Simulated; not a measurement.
# Pb2Nb6, a composed functional: a self-consistent calculation at fixed positions

Program: an electronic-structure code (development build), plane waves with its own PAW datasets. The cell matches entry 1538631 of the Crystallography Open Database, at 1.030 times its volume per atom.

## Input

Lengths are in Å, energies in eV and positions fractional. Keys for the starting density, mixing and convergence are left out.

```yaml
crystal:
  lattice:
    - [5.38664498, 0.0, 0.0]
    - [0.0, 5.38664498, 0.0]
    - [0.0, 0.0, 5.38664498]
  atoms:
    - { symbol: Pb, position: [0.0, 0.0, 0.0] }
    - { symbol: Pb, position: [0.5, 0.5, 0.5] }
    - { symbol: Nb, position: [0.25, 0.0, 0.5] }
    - { symbol: Nb, position: [0.5, 0.75, 0.0] }
    - { symbol: Nb, position: [0.75, 0.0, 0.5] }
    - { symbol: Nb, position: [0.5, 0.25, 0.0] }
    - { symbol: Nb, position: [0.0, 0.5, 0.75] }
    - { symbol: Nb, position: [0.0, 0.5, 0.25] }
kpoints:
  mp_grid: { grid: [4, 4, 4], shift: [0.5, 0.5, 0.5] }
magnetization:
  spin_polarized: false
scf:
  occupations: { method: gaussian, width: 0.0676 }
  lower_state_search: "off"
hamiltonian:
  pseudopotentials: { kind: paw }
  xc:
    exchange: { pbe: { weight: 1.0, kappa: 0.57, mu: 0.24 } }
    correlation: pbesol
basis:
  ecutwfc: 420
```

## Result

- Free energy: -51287.3461 eV per cell, -6410.9183 eV per atom (its zero depends on the PAW datasets)
- Energy extrapolated to zero smearing: -51287.3222 eV per cell
- Valence electrons: 106
- k-points at the start of the run: 4
- Spin: not polarised

Electrons near each atom are the smooth valence density's integral over a sphere (radii in Å: Pb 1.40, Nb 1.40). The spheres may overlap, only waves up to 11 Å⁻¹ are summed, and the values aren't ionic charges.

| Atom | Electrons |
|---|---|
| Pb 1 | 12.38 |
| Pb 2 | 12.38 |
| Nb 3 | 11.38 |
| Nb 4 | 11.38 |
| Nb 5 | 11.38 |
| Nb 6 | 11.38 |
| Nb 7 | 11.38 |
| Nb 8 | 11.38 |

Long-wave Fourier components of the smooth valence density, as its integral over the cell times exp(-iG·r), in electrons:

| h k l | d, Å | Re | Im |
|---|---|---|---|
| 0 1 1 | 3.809 | 1.46 | 0.00 |
| 0 1 -1 | 3.809 | 1.46 | 0.00 |
| 1 0 1 | 3.809 | 1.46 | 0.00 |
| 1 0 -1 | 3.809 | 1.46 | 0.00 |
| 1 1 0 | 3.809 | 1.46 | 0.00 |
| 1 -1 0 | 3.809 | 1.46 | 0.00 |
| 0 0 2 | 2.693 | 25.3 | 0.00 |
| 0 2 0 | 2.693 | 25.3 | 0.00 |
| 2 0 0 | 2.693 | 25.3 | 0.00 |
| 0 1 2 | 2.409 | 20.2 | 0.00 |
| 0 1 -2 | 2.409 | 20.2 | 0.00 |
| 0 2 1 | 2.409 | -20.2 | 0.00 |
| 0 2 -1 | 2.409 | -20.2 | 0.00 |
| 1 0 2 | 2.409 | -20.2 | 0.00 |

This state isn't known to be the ground state.
